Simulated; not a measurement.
# O3NdCr, a composed functional: a self-consistent calculation at fixed positions

Program: an electronic-structure code (development build), plane waves with its own PAW datasets. The cell matches entry 4124864 of the Crystallography Open Database, at 0.969 times its volume per atom.

## Input

Lengths are in Å, energies in eV and positions fractional. Keys for the starting density, mixing and convergence are left out.

```yaml
crystal:
  lattice:
    - [3.84991506, 0.0, 0.0]
    - [0.0, 3.84991506, 0.0]
    - [0.0, 0.0, 3.84991506]
  atoms:
    - { symbol: O, position: [0.5, 0.5, 0.0] }
    - { symbol: O, position: [0.0, 0.5, 0.5] }
    - { symbol: O, position: [0.5, 0.0, 0.5] }
    - { symbol: Nd, position: [0.0, 0.0, 0.0] }
    - { symbol: Cr, position: [0.5, 0.5, 0.5] }
kpoints:
  mp_grid: { grid: [5, 5, 5], shift: [0.5, 0.5, 0.5] }
magnetization:
  spin_polarized: false
scf:
  occupations: { method: fermi_dirac }
  lower_state_search: "off"
hamiltonian:
  pseudopotentials: { kind: paw }
  xc:
    exchange: { pbe: { weight: 1.0, kappa: 0.525, mu: 0.1188 } }
    correlation: pbesol
basis:
  ecutwfc: 420
```

## Result

- Free energy: -12256.4064 eV per cell, -2451.2813 eV per atom (its zero depends on the PAW datasets)
- Energy extrapolated to zero smearing: -12256.0806 eV per cell
- Valence electrons: 46
- k-points at the start of the run: 10
- Spin: not polarised

Electrons near each atom are the smooth valence density's integral over a sphere (radii in Å: O 0.95, Nd 1.40, Cr 1.40). The spheres may overlap, only waves up to 11 Å⁻¹ are summed, and the values aren't ionic charges.

| Atom | Electrons |
|---|---|
| O 1 | 5.68 |
| O 2 | 5.68 |
| O 3 | 5.68 |
| Nd 4 | 11.43 |
| Cr 5 | 14.73 |

Long-wave Fourier components of the smooth valence density, as the integral over the cell of the density times exp(-iG·r), in electrons:

| h k l | d, Å | Re | Im |
|---|---|---|---|
| 0 0 1 | 3.850 | -7.22 | 0.00 |
| 0 1 0 | 3.850 | -7.22 | 0.00 |
| 1 0 0 | 3.850 | -7.22 | 0.00 |
| 0 1 1 | 2.722 | 10.3 | 0.00 |
| 0 1 -1 | 2.722 | 10.3 | 0.00 |
| 1 0 1 | 2.722 | 10.3 | 0.00 |
| 1 0 -1 | 2.722 | 10.3 | 0.00 |
| 1 1 0 | 2.722 | 10.3 | 0.00 |
| 1 -1 0 | 2.722 | 10.3 | 0.00 |
| 1 1 1 | 2.223 | 7.05 | 0.00 |
| 1 1 -1 | 2.223 | 7.05 | 0.00 |
| 1 -1 1 | 2.223 | 7.05 | 0.00 |
| 1 -1 -1 | 2.223 | 7.05 | 0.00 |
| 0 0 2 | 1.925 | 17.6 | 0.00 |

This state isn't known to be the ground state. Spin polarisation was switched off, and a magnetic state may lie much lower.
